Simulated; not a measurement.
# Cl6Cs2Be2, a composed functional: a self-consistent calculation at fixed positions

Program: an electronic-structure code (development build), plane waves with its own PAW datasets. The cell is a known structure type with other elements put in, at an estimated volume. It was generated, and needn't be a real material.

## Input

Lengths are in Å, energies in eV and positions fractional. Keys for the starting density, mixing and convergence are left out.

```yaml
crystal:
  lattice:
    - [3.509491, 6.078612, 0.0]
    - [-3.509491, 6.078612, 0.0]
    - [0.0, 0.0, 5.848989]
  atoms:
    - { symbol: Cl, position: [0.159, 0.159, 0.25] }
    - { symbol: Cl, position: [0.841, 0.318, 0.75] }
    - { symbol: Cl, position: [0.682, 0.159, 0.25] }
    - { symbol: Cl, position: [0.841, 0.841, 0.75] }
    - { symbol: Cl, position: [0.159, 0.682, 0.25] }
    - { symbol: Cl, position: [0.318, 0.841, 0.75] }
    - { symbol: Cs, position: [0.3333, 0.3334, 0.75] }
    - { symbol: Cs, position: [0.6666, 0.6667, 0.25] }
    - { symbol: Be, position: [0.0, 0.0, 0.0] }
    - { symbol: Be, position: [0.0, 0.0, 0.5] }
kpoints:
  mp_grid: { grid: [3, 3, 3], shift: [0.0, 0.0, 0.0] }
magnetization:
  spin_polarized: false
scf:
  occupations: { method: fermi_dirac, width: 0.0154 }
  lower_state_search: "off"
hamiltonian:
  pseudopotentials: { kind: paw }
  xc: { exchange: r2scan, correlation: pbe }
basis:
  ecutwfc: 500
```

## Result

- Free energy: -18076.7092 eV per cell, -1807.6709 eV per atom (its zero depends on the PAW datasets)
- Energy extrapolated to zero smearing: -18076.7092 eV per cell
- Valence electrons: 64
- k-points at the start of the run: 8
- Spin: not polarised

Electrons near each atom are the smooth valence density's integral over a sphere (radii in Å: Cl 1.28, Cs 1.40, Be 1.31). The spheres may overlap, only waves up to 11 Å⁻¹ are summed, and the values aren't ionic charges.

| Atom | Electrons |
|---|---|
| Cl 1 | 6.26 |
| Cl 2 | 6.26 |
| Cl 3 | 6.26 |
| Cl 4 | 6.26 |
| Cl 5 | 6.26 |
| Cl 6 | 6.26 |
| Cs 7 | 6.70 |
| Cs 8 | 6.70 |
| Be 9 | 1.31 |
| Be 10 | 1.31 |

Long-wave Fourier components of the smooth valence density, as its integral over the cell times exp(-iG·r), in electrons:

| h k l | d, Å | Re | Im |
|---|---|---|---|
| 1 0 0 | 6.079 | 3.93 | 0.00 |
| 0 1 0 | 6.079 | 3.93 | 0.00 |
| 1 1 0 | 6.079 | 3.94 | 0.00 |
| 0 1 1 | 4.215 | 0.89 | 0.00 |
| 0 1 -1 | 4.215 | -0.89 | 0.00 |
| 1 0 1 | 4.215 | 0.89 | 0.00 |
| 1 0 -1 | 4.215 | -0.89 | 0.00 |
| 1 1 1 | 4.215 | -0.89 | 0.00 |
| 1 1 -1 | 4.215 | 0.89 | 0.00 |
| 1 -1 0 | 3.510 | 0.43 | 0.00 |
| 2 1 0 | 3.510 | 0.43 | 0.00 |
| 1 2 0 | 3.510 | 0.43 | 0.00 |
| 2 0 0 | 3.039 | -13.1 | 0.00 |
| 0 2 0 | 3.039 | -13.1 | 0.00 |

This state isn't known to be the ground state.
